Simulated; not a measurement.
# Ba2O6MnW, a composed functional: a self-consistent calculation at fixed positions

Program: an electronic-structure code (development build), plane waves with its own PAW datasets. The cell matches entry 1528638 of the Crystallography Open Database, at 0.999 times its volume per atom.

## Input

Lengths are in Å, energies in eV and positions fractional. Keys for the starting density, mixing and convergence are left out.

```yaml
crystal:
  lattice:
    - [0.0, 4.095007, 4.095007]
    - [4.095007, 0.0, 4.095007]
    - [4.095007, 4.095007, 0.0]
  atoms:
    - { symbol: Ba, position: [0.25, 0.25, 0.25] }
    - { symbol: Ba, position: [0.75, 0.75, 0.75] }
    - { symbol: O, position: [0.75, 0.25, 0.25] }
    - { symbol: O, position: [0.25, 0.75, 0.25] }
    - { symbol: O, position: [0.25, 0.75, 0.75] }
    - { symbol: O, position: [0.75, 0.25, 0.75] }
    - { symbol: O, position: [0.25, 0.25, 0.75] }
    - { symbol: O, position: [0.75, 0.75, 0.25] }
    - { symbol: Mn, position: [0.0, 0.0, 0.0] }
    - { symbol: W, position: [0.5, 0.5, 0.5] }
kpoints:
  mp_grid: { grid: [4, 4, 4], shift: [0.0, 0.0, 0.0] }
magnetization:
  spin_polarized: false
scf:
  occupations: { method: fermi_dirac }
  lower_state_search: "off"
hamiltonian:
  pseudopotentials: { kind: paw }
  xc:
    exchange: { pbe: { weight: 1.0, kappa: 1.202, mu: 0.1657 } }
    correlation: pbesol
basis:
  ecutwfc: 420
```

## Result

- Free energy: -29431.1973 eV per cell, -2943.1197 eV per atom (its zero depends on the PAW datasets)
- Energy extrapolated to zero smearing: -29431.1051 eV per cell
- Valence electrons: 85
- k-points at the start of the run: 8
- Spin: not polarised

Electrons near each atom are the smooth valence density's integral over a sphere (radii in Å: Ba 1.40, O 0.95, Mn 1.40, W 1.40). The spheres may overlap, only waves up to 11 Å⁻¹ are summed, and the values aren't ionic charges.

| Atom | Electrons |
|---|---|
| Ba 1 | 7.40 |
| Ba 2 | 7.40 |
| O 3 | 5.65 |
| O 4 | 5.65 |
| O 5 | 5.65 |
| O 6 | 5.65 |
| O 7 | 5.65 |
| O 8 | 5.65 |
| Mn 9 | 14.81 |
| W 10 | 12.65 |

Long-wave Fourier components of the smooth valence density, as the integral over the cell of the density times exp(-iG·r), in electrons:

| h k l | d, Å | Re | Im |
|---|---|---|---|
| 0 0 1 | 4.729 | 2.33 | 0.00 |
| 0 1 0 | 4.729 | 2.33 | 0.00 |
| 1 0 0 | 4.729 | 2.33 | 0.00 |
| 1 1 1 | 4.729 | 2.33 | 0.00 |
| 0 1 1 | 4.095 | 21.0 | 0.00 |
| 1 0 1 | 4.095 | 21.0 | 0.00 |
| 1 1 0 | 4.095 | 21.0 | 0.00 |
| 0 1 -1 | 2.896 | 14.6 | 0.00 |
| 1 0 -1 | 2.896 | 14.6 | 0.00 |
| 1 1 2 | 2.896 | 14.6 | 0.00 |
| 1 2 1 | 2.896 | 14.6 | 0.00 |
| 1 -1 0 | 2.896 | 14.6 | 0.00 |
| 2 1 1 | 2.896 | 14.6 | 0.00 |
| 0 1 2 | 2.469 | 3.46 | 0.00 |

This state isn't known to be the ground state. Spin polarisation was switched off, and a magnetic state may lie much lower.
